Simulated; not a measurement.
# H, a composed functional: a self-consistent calculation at fixed positions

Program: an electronic-structure code (development build), plane waves with its own PAW datasets. The system is an isolated atom, molecule or cluster in a periodic box.

## Input

Lengths are in Å, energies in eV and positions fractional. Keys for the starting density, mixing and convergence are left out.

```yaml
crystal:
  lattice:
    - [8.858213, 0.0, 0.0]
    - [0.0, 9.721323, 0.0]
    - [0.0, 0.0, 11.247504]
  atoms:
    - { symbol: H, position: [0.260062, 0.089328, 0.603438] }
kpoints:
  mp_grid: { grid: [1, 1, 1], shift: [0.0, 0.0, 0.0] }
magnetization:
  spin_polarized: false
scf:
  occupations: { method: fermi_dirac }
  lower_state_search: "off"
hamiltonian:
  pseudopotentials: { kind: paw }
  xc: { exchange: r2scan, correlation: pbe }
basis:
  ecutwfc: 500
```

## Result

- Free energy: -12.4270 eV per cell, -12.4270 eV per atom (its zero depends on the PAW datasets)
- Energy extrapolated to zero smearing: -12.3577 eV per cell
- Valence electrons: 1
- k-points at the start of the run: 1
- Spin: not polarised

Electrons near each atom are the smooth valence density's integral over a sphere (radii in Å: H 0.66). The spheres may overlap, only waves up to 11 Å⁻¹ are summed, and the values aren't ionic charges.

| Atom | Electrons |
|---|---|
| H 1 | 0.41 |

Long-wave Fourier components of the smooth valence density, as its integral over the cell times exp(-iG·r), in electrons:

| h k l | d, Å | Re | Im |
|---|---|---|---|
| 0 0 1 | 11.248 | -0.76 | 0.57 |
| 0 1 0 | 9.721 | 0.79 | -0.50 |
| 1 0 0 | 8.858 | -0.06 | -0.92 |
| 0 1 1 | 7.355 | -0.31 | 0.83 |
| 0 1 -1 | 7.355 | -0.89 | -0.08 |
| 1 0 1 | 6.959 | 0.57 | 0.66 |
| 1 0 -1 | 6.959 | -0.49 | 0.73 |
| 1 1 0 | 6.548 | -0.51 | -0.70 |
| 1 -1 0 | 6.548 | 0.41 | -0.76 |
| 1 1 1 | 5.659 | 0.79 | 0.24 |
| 1 1 -1 | 5.659 | -0.02 | 0.82 |
| 1 -1 1 | 5.659 | 0.12 | 0.81 |
| 1 -1 -1 | 5.659 | -0.75 | 0.34 |
| 0 0 2 | 5.624 | 0.22 | -0.79 |

This state isn't known to be the ground state.
